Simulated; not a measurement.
# Li3LaBi2, PBE: a self-consistent calculation at fixed positions

Program: an electronic-structure code (development build), plane waves with its own PAW datasets. The cell matches entry 2020120 of the Crystallography Open Database, at 0.992 times its volume per atom.

## Input

Lengths are in Å, energies in eV and positions fractional. Keys for the starting density, mixing and convergence are left out.

```yaml
crystal:
  lattice:
    - [4.688838, 0.0, 0.0]
    - [-2.344419, 4.060657, 0.0]
    - [0.0, 0.0, 7.523585]
  atoms:
    - { symbol: Li, position: [0.3333, 0.6667, 0.646] }
    - { symbol: Li, position: [0.6667, 0.3333, 0.354] }
    - { symbol: Li, position: [0.0, 0.0, 0.5] }
    - { symbol: La, position: [0.0, 0.0, 0.0] }
    - { symbol: Bi, position: [0.3333, 0.6667, 0.25575] }
    - { symbol: Bi, position: [0.6667, 0.3333, 0.74425] }
kpoints:
  mp_grid: { grid: [5, 5, 3], shift: [0.0, 0.0, 0.0] }
magnetization:
  spin_polarized: false
scf:
  occupations: { method: fermi_dirac, width: 0.1098 }
  lower_state_search: "off"
hamiltonian:
  pseudopotentials: { kind: paw }
  xc: pbe
basis:
  ecutwfc: 420
```

## Result

- Free energy: -31661.7328 eV per cell, -5276.9555 eV per atom (its zero depends on the PAW datasets)
- Energy extrapolated to zero smearing: -31661.7221 eV per cell
- Valence electrons: 50
- k-points at the start of the run: 24
- Spin: not polarised

Electrons near each atom are the smooth valence density's integral over a sphere (radii in Å: Li 1.40, La 1.40, Bi 1.40). The spheres may overlap, only waves up to 11 Å⁻¹ are summed, and the values aren't ionic charges.

| Atom | Electrons |
|---|---|
| Li 1 | 2.75 |
| Li 2 | 2.75 |
| Li 3 | 2.50 |
| La 4 | 8.18 |
| Bi 5 | 13.04 |
| Bi 6 | 13.04 |

Long-wave Fourier components of the smooth valence density, as its integral over the cell times exp(-iG·r), in electrons:

| h k l | d, Å | Re | Im |
|---|---|---|---|
| 0 0 1 | 7.524 | 2.18 | 0.00 |
| 0 1 0 | 4.061 | -4.46 | 0.00 |
| 1 0 0 | 4.061 | -4.46 | 0.00 |
| 1 -1 0 | 4.061 | -4.47 | 0.00 |
| 0 0 2 | 3.762 | -13.1 | 0.00 |
| 0 1 1 | 3.573 | 18.2 | 0.00 |
| 0 1 -1 | 3.573 | -8.78 | 0.00 |
| 1 0 1 | 3.573 | -8.78 | 0.00 |
| 1 0 -1 | 3.573 | 18.2 | 0.00 |
| 1 -1 1 | 3.573 | 18.2 | 0.00 |
| 1 -1 -1 | 3.573 | -8.77 | 0.00 |
| 0 1 2 | 2.760 | 14.8 | 0.00 |
| 0 1 -2 | 2.760 | 10.6 | 0.00 |
| 1 0 2 | 2.760 | 10.6 | 0.00 |

This state isn't known to be the ground state.
